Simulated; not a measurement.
# Ce2Pd6B2, a composed functional: a self-consistent calculation at fixed positions

Program: an electronic-structure code (development build), plane waves with its own PAW datasets. The cell is strained, with displaced atoms. It was generated, and needn't be a real material.

## Input

Lengths are in Å, energies in eV and positions fractional. Keys for the starting density, mixing and convergence are left out.

```yaml
crystal:
  lattice:
    - [4.258734, -0.125578, -4.46601]
    - [-0.055387, 4.141624, 0.070191]
    - [4.080984, 0.014804, 4.28826]
  atoms:
    - { symbol: Ce, position: [0.997203, 0.991353, 0.003454] }
    - { symbol: Ce, position: [0.490694, 0.991989, 0.510106] }
    - { symbol: Pd, position: [0.245263, 0.509057, 0.747531] }
    - { symbol: Pd, position: [0.747758, 0.495878, 0.242497] }
    - { symbol: Pd, position: [0.992316, 0.980173, 0.508714] }
    - { symbol: Pd, position: [0.501944, 0.995278, 0.003369] }
    - { symbol: Pd, position: [0.241936, 0.518692, 0.238722] }
    - { symbol: Pd, position: [0.75856, 0.500614, 0.759929] }
    - { symbol: B, position: [0.991725, 0.487112, 0.513637] }
    - { symbol: B, position: [0.501667, 0.490579, 0.997374] }
kpoints:
  mp_grid: { grid: [3, 4, 3], shift: [0.5, 0.0, 0.5] }
magnetization:
  spin_polarized: false
scf:
  occupations: { method: fermi_dirac }
  lower_state_search: "off"
hamiltonian:
  pseudopotentials: { kind: paw }
  xc: { exchange: rpw86, correlation: lda }
basis:
  ecutwfc: 420
```

## Result

- Free energy: -56142.3298 eV per cell, -5614.2330 eV per atom (its zero depends on the PAW datasets)
- Energy extrapolated to zero smearing: -56142.0540 eV per cell
- Valence electrons: 138
- k-points at the start of the run: 19
- Spin: not polarised

Electrons near each atom are the smooth valence density's integral over a sphere (radii in Å: Ce 1.40, Pd 1.40, B 1.15). The spheres may overlap, only waves up to 11 Å⁻¹ are summed, and the values aren't ionic charges.

| Atom | Electrons |
|---|---|
| Ce 1 | 9.52 |
| Ce 2 | 9.47 |
| Pd 3 | 17.73 |
| Pd 4 | 17.68 |
| Pd 5 | 17.72 |
| Pd 6 | 17.72 |
| Pd 7 | 17.58 |
| Pd 8 | 17.69 |
| B 9 | 3.34 |
| B 10 | 3.34 |

Long-wave Fourier components of the smooth valence density, as its integral over the cell times exp(-iG·r), in electrons:

| h k l | d, Å | Re | Im |
|---|---|---|---|
| 1 0 0 | 6.160 | 1.94 | 0.76 |
| 0 0 1 | 5.913 | 2.69 | 1.19 |
| 1 0 -1 | 4.372 | -18.5 | -0.55 |
| 1 0 1 | 4.166 | -18.3 | 2.00 |
| 0 1 0 | 4.139 | -18.4 | 4.81 |
| 1 -1 0 | 3.504 | -4.15 | -0.99 |
| 0 1 1 | 3.396 | -1.67 | -0.66 |
| 0 1 -1 | 3.385 | -2.29 | -1.47 |
| 1 1 0 | 3.371 | 0.83 | 1.63 |
| 2 0 0 | 3.080 | -11.3 | 0.75 |
| 1 -1 -1 | 3.055 | -11.4 | -0.45 |
| 1 -1 1 | 2.975 | -11.6 | 1.33 |
| 1 1 -1 | 2.959 | -11.1 | -0.52 |
| 0 0 2 | 2.956 | -11.3 | -4.39 |

This state isn't known to be the ground state.
